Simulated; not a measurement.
# AgTi, a composed functional: a self-consistent calculation at fixed positions

Program: an electronic-structure code (development build), plane waves with its own PAW datasets. The cell matches entry 1509561 of the Crystallography Open Database, at 1.010 times its volume per atom.

## Input

Lengths are in Å, energies in eV and positions fractional. Keys for the starting density, mixing and convergence are left out.

```yaml
crystal:
  lattice:
    - [2.911168, 0.0, 0.0]
    - [0.0, 2.911168, 0.0]
    - [0.0, 0.0, 4.08988]
  atoms:
    - { symbol: Ag, position: [0.0, 0.0, 0.0] }
    - { symbol: Ti, position: [0.5, 0.5, 0.5] }
kpoints:
  mp_grid: { grid: [6, 6, 5], shift: [0.5, 0.5, 0.5] }
magnetization:
  spin_polarized: false
scf:
  occupations: { method: fermi_dirac }
  lower_state_search: "off"
hamiltonian:
  pseudopotentials: { kind: paw }
  xc:
    exchange: { pbe: { weight: 1.0, kappa: 0.471, mu: 0.1292 } }
    correlation: lda
basis:
  ecutwfc: 420
```

## Result

- Free energy: -10059.9861 eV per cell, -5029.9930 eV per atom (its zero depends on the PAW datasets)
- Energy extrapolated to zero smearing: -10059.9237 eV per cell
- Valence electrons: 31
- k-points at the start of the run: 18
- Spin: not polarised

Electrons near each atom are the smooth valence density's integral over a sphere (radii in Å: Ag 1.40, Ti 1.40). The spheres may overlap, only waves up to 11 Å⁻¹ are summed, and the values aren't ionic charges.

| Atom | Electrons |
|---|---|
| Ag 1 | 18.27 |
| Ti 2 | 10.81 |

Long-wave Fourier components of the smooth valence density, as the integral over the cell of the density times exp(-iG·r), in electrons:

| h k l | d, Å | Re | Im |
|---|---|---|---|
| 0 0 1 | 4.090 | 6.10 | 0.00 |
| 0 1 0 | 2.911 | 5.29 | 0.00 |
| 1 0 0 | 2.911 | 5.29 | 0.00 |
| 0 1 1 | 2.372 | 16.1 | 0.00 |
| 0 1 -1 | 2.372 | 16.1 | 0.00 |
| 1 0 1 | 2.372 | 16.1 | 0.00 |
| 1 0 -1 | 2.372 | 16.1 | 0.00 |
| 1 1 0 | 2.058 | 13.6 | 0.00 |
| 1 -1 0 | 2.058 | 13.6 | 0.00 |
| 0 0 2 | 2.045 | 13.6 | 0.00 |
| 1 1 1 | 1.839 | 3.00 | 0.00 |
| 1 1 -1 | 1.839 | 3.00 | 0.00 |
| 1 -1 1 | 1.839 | 3.00 | 0.00 |
| 1 -1 -1 | 1.839 | 3.00 | 0.00 |

This state isn't known to be the ground state.
